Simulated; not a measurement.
# Ag2Al2S4, r2SCAN: a self-consistent calculation at fixed positions

Program: an electronic-structure code (development build), plane waves with its own PAW datasets. The cell is strained, with displaced atoms. It was generated, and needn't be a real material.

## Input

Lengths are in Å, energies in eV and positions fractional. Keys for the starting density, mixing and convergence are left out.

```yaml
crystal:
  lattice:
    - [-0.036837, 5.510289, -0.03636]
    - [5.580816, -0.036837, 0.03181]
    - [2.743335, 2.769479, -4.943085]
  atoms:
    - { symbol: Ag, position: [0.006417, 0.973767, 0.004112] }
    - { symbol: Ag, position: [0.759931, 0.25355, 0.487043] }
    - { symbol: Al, position: [0.498217, 0.506998, 0.972968] }
    - { symbol: Al, position: [0.230682, 0.762389, 0.500479] }
    - { symbol: S, position: [0.391049, 0.43905, 0.692932] }
    - { symbol: S, position: [0.57936, 0.115058, 0.271501] }
    - { symbol: S, position: [0.850143, 0.759666, 0.760875] }
    - { symbol: S, position: [0.165555, 0.605741, 0.269826] }
kpoints:
  mp_grid: { grid: [4, 4, 4], shift: [0.0, 0.0, 0.5] }
magnetization:
  spin_polarized: false
scf:
  occupations: { method: fermi_dirac }
  lower_state_search: "off"
hamiltonian:
  pseudopotentials: { kind: paw }
  xc: r2scan
basis:
  ecutwfc: 500
```

## Result

- Free energy: -19916.6042 eV per cell, -2489.5755 eV per atom (its zero depends on the PAW datasets)
- Energy extrapolated to zero smearing: -19916.6042 eV per cell
- Valence electrons: 68
- k-points at the start of the run: 32
- Spin: not polarised

Electrons near each atom are the smooth valence density's integral over a sphere (radii in Å: Ag 1.40, Al 1.40, S 1.32). The spheres may overlap, only waves up to 11 Å⁻¹ are summed, and the values aren't ionic charges.

| Atom | Electrons |
|---|---|
| Ag 1 | 18.03 |
| Ag 2 | 18.25 |
| Al 3 | 2.96 |
| Al 4 | 3.20 |
| S 5 | 5.64 |
| S 6 | 5.61 |
| S 7 | 5.85 |
| S 8 | 5.69 |

Long-wave Fourier components of the smooth valence density, as the integral over the cell of the density times exp(-iG·r), in electrons:

| h k l | d, Å | Re | Im |
|---|---|---|---|
| 0 0 1 | 4.940 | -2.41 | -1.67 |
| 0 1 0 | 4.883 | 10.0 | -9.21 |
| 1 0 1 | 4.839 | 13.7 | -13.4 |
| 0 1 1 | 4.835 | 11.7 | 14.0 |
| 1 0 0 | 4.785 | 13.2 | 12.9 |
| 1 -1 0 | 3.947 | -0.66 | -2.94 |
| 1 1 1 | 3.895 | 0.92 | -0.80 |
| 1 -1 1 | 3.110 | 27.7 | 7.66 |
| 1 1 2 | 3.061 | 28.3 | -8.03 |
| 1 -1 -1 | 3.058 | 25.1 | -14.3 |
| 1 1 0 | 3.057 | 25.0 | 9.96 |
| 0 1 -1 | 2.850 | 15.4 | 16.6 |
| 1 0 2 | 2.843 | 10.4 | 11.7 |
| 0 1 2 | 2.822 | 14.3 | -10.6 |

This state isn't known to be the ground state.
